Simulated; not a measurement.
# C2H3, a composed functional: a self-consistent calculation at fixed positions

Program: an electronic-structure code (development build), plane waves with its own PAW datasets. The system is an isolated atom, molecule or cluster in a periodic box.

## Input

Lengths are in Å, energies in eV and positions fractional. Keys for the starting density, mixing and convergence are left out.

```yaml
crystal:
  lattice:
    - [10.141066, 0.0, 0.0]
    - [0.0, 11.393602, 0.0]
    - [0.0, 0.0, 9.620975]
  atoms:
    - { symbol: C, position: [0.514880913, 0.449757775, 0.512516348], spin: 0.0 }
    - { symbol: C, position: [0.575249015, 0.545247971, 0.51735558], spin: 1.0 }
    - { symbol: H, position: [0.424750985, 0.446130327, 0.427697026], spin: 0.0 }
    - { symbol: H, position: [0.529166461, 0.383168057, 0.572302974], spin: 0.0 }
    - { symbol: H, position: [0.565090672, 0.616831943, 0.437252178], spin: 0.0 }
kpoints:
  mp_grid: { grid: [1, 1, 1], shift: [0.0, 0.0, 0.0] }
magnetization:
  spin_polarized: true
scf:
  occupations: { method: gaussian, width: 0.1834 }
hamiltonian:
  pseudopotentials: { kind: paw }
  xc: { exchange: r2scan, correlation: pbe }
basis:
  ecutwfc: 500
```

## Result

- Free energy: -548.0977 eV per cell, -109.6195 eV per atom (its zero depends on the PAW datasets)
- Energy extrapolated to zero smearing: -548.0977 eV per cell
- Valence electrons: 11
- k-points at the start of the run: 1
- Spin: collinear
- Total spin moment of the cell: about 1.0 μB

Electrons near each atom are the smooth valence density's integral over a sphere (radii in Å: C 1.06, H 0.66). The spheres may overlap, only waves up to 11 Å⁻¹ are summed, and the values aren't ionic charges. The spin moments are the program's own, from other spheres that don't overlap.

| Atom | Electrons | Spin moment, μB |
|---|---|---|
| C 1 | 4.78 | -0.02 |
| C 2 | 4.32 | 0.20 |
| H 3 | 0.72 | 0.06 |
| H 4 | 1.05 | 0.01 |
| H 5 | 0.82 | 0.02 |

Long-wave Fourier components of the smooth valence density, as its integral over the cell times exp(-iG·r), in electrons:

| h k l | d, Å | Re | Im |
|---|---|---|---|
| 0 1 0 | 11.394 | -9.74 | -0.41 |
| 1 0 0 | 10.141 | -9.84 | 2.26 |
| 0 0 1 | 9.621 | -10.2 | 0.41 |
| 1 1 0 | 7.575 | 8.08 | -1.46 |
| 1 -1 0 | 7.575 | 9.33 | -2.50 |
| 0 1 1 | 7.351 | 9.27 | 0.00 |
| 0 1 -1 | 7.351 | 8.74 | 0.72 |
| 1 0 1 | 6.980 | 8.79 | -2.51 |
| 1 0 -1 | 6.980 | 9.38 | -1.72 |
| 1 1 1 | 5.952 | -7.49 | 1.87 |
| 1 1 -1 | 5.952 | -7.50 | 0.93 |
| 1 -1 1 | 5.952 | -8.08 | 2.55 |
| 1 -1 -1 | 5.952 | -9.18 | 2.10 |
| 0 2 0 | 5.697 | 6.63 | 0.71 |

This state isn't known to be the ground state.
